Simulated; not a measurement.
# SmBr5, PBE: a self-consistent calculation at fixed positions

Program: an electronic-structure code (development build), plane waves with its own PAW datasets. The system is an isolated atom, molecule or cluster in a periodic box.

## Input

Lengths are in Å, energies in eV and positions fractional. Keys for the starting density, mixing and convergence are left out.

```yaml
crystal:
  lattice:
    - [18.24356, 0.0, 0.0]
    - [0.0, 18.24356, 0.0]
    - [0.0, 0.0, 18.24356]
  atoms:
    - { symbol: Sm, position: [0.5, 0.5, 0.5] }
    - { symbol: Br, position: [0.67414468, 0.5, 0.5] }
    - { symbol: Br, position: [0.41292766, 0.650813717, 0.5] }
    - { symbol: Br, position: [0.41292766, 0.349186283, 0.5] }
    - { symbol: Br, position: [0.5, 0.5, 0.67414468] }
    - { symbol: Br, position: [0.5, 0.5, 0.32585532] }
kpoints:
  mp_grid: { grid: [1, 1, 1], shift: [0.0, 0.0, 0.0] }
magnetization:
  spin_polarized: false
scf:
  occupations: { method: fermi_dirac }
  lower_state_search: "off"
hamiltonian:
  pseudopotentials: { kind: paw }
  xc: pbe
total_charge: -1
basis:
  ecutwfc: 420
```

## Result

- Free energy: -22165.3204 eV per cell, -3694.2201 eV per atom (its zero depends on the PAW datasets)
- Energy extrapolated to zero smearing: -22164.8075 eV per cell
- Valence electrons: 52
- k-points at the start of the run: 1
- Spin: not polarised

Electrons near each atom are the smooth valence density's integral over a sphere (radii in Å: Sm 1.40, Br 1.40). The spheres may overlap, only waves up to 11 Å⁻¹ are summed, and the values aren't ionic charges.

| Atom | Electrons |
|---|---|
| Sm 1 | 13.38 |
| Br 2 | 5.94 |
| Br 3 | 5.94 |
| Br 4 | 5.94 |
| Br 5 | 5.93 |
| Br 6 | 5.93 |

Long-wave Fourier components of the smooth valence density, as its integral over the cell times exp(-iG·r), in electrons:

| h k l | d, Å | Re | Im |
|---|---|---|---|
| 0 0 1 | 18.244 | -43.0 | 0.00 |
| 0 1 0 | 18.244 | -44.8 | 0.00 |
| 1 0 0 | 18.244 | -44.8 | -1.08 |
| 0 1 1 | 12.900 | 36.2 | 0.00 |
| 0 1 -1 | 12.900 | 36.2 | 0.00 |
| 1 0 1 | 12.900 | 36.1 | 1.05 |
| 1 0 -1 | 12.900 | 36.1 | 1.05 |
| 1 1 0 | 12.900 | 38.7 | -1.96 |
| 1 -1 0 | 12.900 | 38.7 | -1.96 |
| 1 1 1 | 10.533 | -30.5 | 1.90 |
| 1 1 -1 | 10.533 | -30.5 | 1.90 |
| 1 -1 1 | 10.533 | -30.5 | 1.90 |
| 1 -1 -1 | 10.533 | -30.5 | 1.90 |
| 0 0 2 | 9.122 | 26.3 | 0.00 |

This state isn't known to be the ground state.
